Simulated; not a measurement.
# FeSc2, a composed functional: a self-consistent calculation at fixed positions

Program: an electronic-structure code (development build), plane waves with its own PAW datasets. The system is an isolated atom, molecule or cluster in a periodic box.

## Input

Lengths are in Å, energies in eV and positions fractional. Keys for the starting density, mixing and convergence are left out.

```yaml
crystal:
  lattice:
    - [10.189558, 0.0, 0.0]
    - [0.0, 8.633507, 0.0]
    - [0.0, 0.0, 9.732106]
  atoms:
    - { symbol: Fe, position: [0.509389934, 0.494815089, 0.504341283] }
    - { symbol: Sc, position: [0.343752326, 0.594291832, 0.640089801] }
    - { symbol: Sc, position: [0.656247674, 0.405708168, 0.359910199] }
kpoints:
  mp_grid: { grid: [1, 1, 1], shift: [0.0, 0.0, 0.0] }
magnetization:
  spin_polarized: false
scf:
  occupations: { method: methfessel_paxton, width: 0.0178 }
  lower_state_search: "off"
hamiltonian:
  pseudopotentials: { kind: paw }
  xc: { exchange: { pbe: 0.85, slater: 0.15 }, correlation: lyp }
basis:
  ecutwfc: 420
```

## Result

- Free energy: -8712.5753 eV per cell, -2904.1918 eV per atom (its zero depends on the PAW datasets)
- Energy extrapolated to zero smearing: -8712.5753 eV per cell
- Valence electrons: 38
- k-points at the start of the run: 1
- Spin: not polarised

Electrons near each atom are the smooth valence density's integral over a sphere (radii in Å: Fe 1.40, Sc 1.40). The spheres may overlap, only waves up to 11 Å⁻¹ are summed, and the values aren't ionic charges.

| Atom | Electrons |
|---|---|
| Fe 1 | 15.61 |
| Sc 2 | 9.45 |
| Sc 3 | 9.57 |

Long-wave Fourier components of the smooth valence density, as its integral over the cell times exp(-iG·r), in electrons:

| h k l | d, Å | Re | Im |
|---|---|---|---|
| 1 0 0 | 10.190 | -27.0 | 0.91 |
| 0 0 1 | 9.732 | -28.5 | 0.40 |
| 0 1 0 | 8.633 | -31.9 | -0.50 |
| 1 0 1 | 7.038 | 33.9 | -1.28 |
| 1 0 -1 | 7.038 | 9.82 | -0.52 |
| 1 1 0 | 6.587 | 32.2 | -0.40 |
| 1 -1 0 | 6.587 | 14.9 | -1.36 |
| 0 1 1 | 6.458 | 16.8 | 0.12 |
| 0 1 -1 | 6.458 | 32.7 | 0.87 |
| 1 1 1 | 5.455 | -29.9 | 0.75 |
| 1 1 -1 | 5.455 | -19.7 | 0.03 |
| 1 -1 1 | 5.455 | -27.9 | 1.70 |
| 1 -1 -1 | 5.455 | -1.02 | 0.96 |
| 2 0 0 | 5.095 | 7.61 | -1.66 |

This state isn't known to be the ground state.
